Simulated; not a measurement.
# BiN2Th2, PBE: a self-consistent calculation at fixed positions

Program: an electronic-structure code (development build), plane waves with its own PAW datasets. The cell is strained, with displaced atoms. It was generated, and needn't be a real material.

## Input

Lengths are in Å, energies in eV and positions fractional. Keys for the starting density, mixing and convergence are left out.

```yaml
crystal:
  lattice:
    - [0.052801, 4.190115, 0.010542]
    - [4.233937, 0.052801, 0.069568]
    - [2.027109, 2.103841, -6.58204]
  atoms:
    - { symbol: Bi, position: [0.019868, 0.005213, 0.985773] }
    - { symbol: "N", position: [0.228614, 0.747486, 0.498332] }
    - { symbol: "N", position: [0.735795, 0.249606, 0.499214] }
    - { symbol: Th, position: [0.34095, 0.329908, 0.308783] }
    - { symbol: Th, position: [0.666359, 0.622854, 0.691774] }
kpoints:
  mp_grid: { grid: [5, 5, 3], shift: [0.0, 0.0, 0.5] }
magnetization:
  spin_polarized: false
scf:
  occupations: { method: fermi_dirac }
  lower_state_search: "off"
hamiltonian:
  pseudopotentials: { kind: paw }
  xc: pbe
basis:
  ecutwfc: 420
```

## Result

- Free energy: -39638.4062 eV per cell, -7927.6812 eV per atom (its zero depends on the PAW datasets)
- Energy extrapolated to zero smearing: -39638.3649 eV per cell
- Valence electrons: 49
- k-points at the start of the run: 38
- Spin: not polarised

Electrons near each atom are the smooth valence density's integral over a sphere (radii in Å: Bi 1.40, N 1.02, Th 1.40). The spheres may overlap, only waves up to 11 Å⁻¹ are summed, and the values aren't ionic charges.

| Atom | Electrons |
|---|---|
| Bi 1 | 12.91 |
| N 2 | 4.83 |
| N 3 | 4.84 |
| Th 4 | 8.55 |
| Th 5 | 8.59 |

Long-wave Fourier components of the smooth valence density, as the integral over the cell of the density times exp(-iG·r), in electrons:

| h k l | d, Å | Re | Im |
|---|---|---|---|
| 0 0 1 | 6.619 | -3.31 | 1.10 |
| 0 1 0 | 4.070 | 2.93 | -1.45 |
| 1 0 0 | 3.999 | 4.10 | -1.10 |
| 0 1 1 | 3.991 | 4.08 | -0.37 |
| 1 0 1 | 3.989 | 2.69 | -0.22 |
| 0 0 2 | 3.310 | 9.34 | 1.69 |
| 0 1 -1 | 3.107 | 16.0 | 0.20 |
| 1 0 -1 | 3.045 | 15.5 | -1.89 |
| 1 0 2 | 3.031 | 15.7 | 0.24 |
| 1 1 1 | 3.015 | 8.60 | -0.48 |
| 0 1 2 | 3.004 | 15.2 | 2.24 |
| 1 -1 0 | 2.940 | 8.00 | -2.70 |
| 1 1 0 | 2.772 | 11.2 | -0.63 |
| 1 1 2 | 2.716 | 11.1 | 0.76 |

This state isn't known to be the ground state.
